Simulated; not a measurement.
# Sc2Cu2, a composed functional: a self-consistent calculation at fixed positions

Program: an electronic-structure code (development build), plane waves with its own PAW datasets. The cell is strained, with displaced atoms. It was generated, and needn't be a real material.

## Input

Lengths are in Å, energies in eV and positions fractional. Keys for the starting density, mixing and convergence are left out.

```yaml
crystal:
  lattice:
    - [3.274772, -0.000816, -3.203379]
    - [-0.052131, 3.337859, -0.051314]
    - [3.173715, -0.103445, 3.102322]
  atoms:
    - { symbol: Sc, position: [0.997413, 0.490121, 0.505493] }
    - { symbol: Sc, position: [0.485215, 0.492078, 0.019987] }
    - { symbol: Cu, position: [0.984588, 0.991944, 0.992366] }
    - { symbol: Cu, position: [0.515127, 0.993481, 0.484876] }
kpoints:
  mp_grid: { grid: [2, 3, 2], shift: [0, 0, 0] }
magnetization:
  spin_polarized: false
scf:
  occupations: { method: fermi_dirac }
hamiltonian:
  pseudopotentials: { kind: paw }
  xc: { exchange: pbe, correlation: pbe, exx: { coeff: 0.081 } }
basis:
  ecutwfc: 420
```

## Result

The hybrid ran on the mesh above. Its free energy and density were then corrected to a 4×5×4 mesh, by adding the change that a PBE run showed between the two meshes.

- Free energy: -17522.4496 eV per cell, -4380.6124 eV per atom (its zero depends on the PAW datasets)
- Valence electrons: 60
- k-points at the start of the run: 8
- Spin: not polarised

Electrons near each atom are the smooth valence density's integral over a sphere (radii in Å: Sc 1.40, Cu 1.40). The spheres may overlap, only waves up to 11 Å⁻¹ are summed, and the values aren't ionic charges.

| Atom | Electrons |
|---|---|
| Sc 1 | 9.53 |
| Sc 2 | 9.55 |
| Cu 3 | 18.60 |
| Cu 4 | 18.61 |

Long-wave Fourier components of the smooth valence density, as its integral over the cell times exp(-iG·r), in electrons:

| h k l | d, Å | Re | Im |
|---|---|---|---|
| 1 0 0 | 4.580 | 0.03 | 2.59 |
| 0 0 1 | 4.434 | 0.00 | -1.54 |
| 0 1 0 | 3.335 | 16.9 | 0.63 |
| 1 0 1 | 3.222 | 16.7 | 2.53 |
| 1 0 -1 | 3.151 | 16.7 | -3.87 |
| 0 1 -1 | 2.725 | 0.08 | 0.35 |
| 1 1 0 | 2.697 | -0.17 | 3.13 |
| 1 -1 0 | 2.696 | 0.12 | 3.01 |
| 0 1 1 | 2.609 | 0.07 | 0.05 |
| 1 -1 1 | 2.356 | 35.2 | -0.12 |
| 1 1 -1 | 2.328 | 34.6 | 1.21 |
| 2 0 0 | 2.290 | 34.1 | 1.09 |
| 1 1 1 | 2.280 | 34.2 | 3.23 |
| 1 -1 -1 | 2.254 | 33.8 | -2.13 |

This state isn't known to be the ground state.
